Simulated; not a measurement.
# C2PtRb2, PBE: a self-consistent calculation at fixed positions

Program: an electronic-structure code (development build), plane waves with its own PAW datasets. The cell is strained, with displaced atoms. It was generated, and needn't be a real material.

## Input

Lengths are in Å, energies in eV and positions fractional. Keys for the starting density, mixing and convergence are left out.

```yaml
crystal:
  lattice:
    - [5.379323, 0.076569, 0.092191]
    - [-2.62335, 4.572082, -0.04365]
    - [0.089713, 0.002748, 5.102275]
  atoms:
    - { symbol: C, position: [0.026189, 0.016201, 0.396208] }
    - { symbol: C, position: [0.977649, 0.00891, 0.625911] }
    - { symbol: Pt, position: [0.976467, 0.973517, 0.982347] }
    - { symbol: Rb, position: [0.36217, 0.707563, 0.310667] }
    - { symbol: Rb, position: [0.650568, 0.325267, 0.720101] }
kpoints:
  mp_grid: { grid: [4, 4, 4], shift: [0.0, 0.0, 0.5] }
magnetization:
  spin_polarized: false
scf:
  occupations: { method: fermi_dirac }
  lower_state_search: "off"
hamiltonian:
  pseudopotentials: { kind: paw }
  xc: pbe
basis:
  ecutwfc: 420
```

## Result

- Free energy: -19559.0597 eV per cell, -3911.8119 eV per atom (its zero depends on the PAW datasets)
- Energy extrapolated to zero smearing: -19559.0596 eV per cell
- Valence electrons: 44
- k-points at the start of the run: 32
- Spin: not polarised

Electrons near each atom are the smooth valence density's integral over a sphere (radii in Å: C 1.06, Pt 1.40, Rb 1.40). The spheres may overlap, only waves up to 11 Å⁻¹ are summed, and the values aren't ionic charges.

| Atom | Electrons |
|---|---|
| C 1 | 4.45 |
| C 2 | 4.72 |
| Pt 3 | 17.34 |
| Rb 4 | 7.48 |
| Rb 5 | 7.48 |

Long-wave Fourier components of the smooth valence density, as its integral over the cell times exp(-iG·r), in electrons:

| h k l | d, Å | Re | Im |
|---|---|---|---|
| 0 0 1 | 5.100 | 6.26 | 2.37 |
| 1 0 0 | 4.702 | 13.3 | 2.39 |
| 0 1 0 | 4.609 | 16.4 | 2.37 |
| 1 -1 0 | 4.587 | 14.7 | -0.24 |
| 1 0 1 | 3.511 | 1.56 | 4.36 |
| 1 -1 1 | 3.461 | 17.2 | 0.84 |
| 0 1 1 | 3.420 | 17.1 | 2.04 |
| 0 1 -1 | 3.419 | 0.42 | 0.77 |
| 1 0 -1 | 3.406 | 17.7 | 0.79 |
| 1 -1 -1 | 3.361 | 1.94 | -3.05 |
| 1 1 0 | 2.701 | 20.0 | 1.66 |
| 2 -1 0 | 2.688 | 20.5 | 1.62 |
| 1 -2 0 | 2.635 | 19.9 | -0.04 |
| 0 0 2 | 2.550 | 4.14 | 3.10 |

This state isn't known to be the ground state.
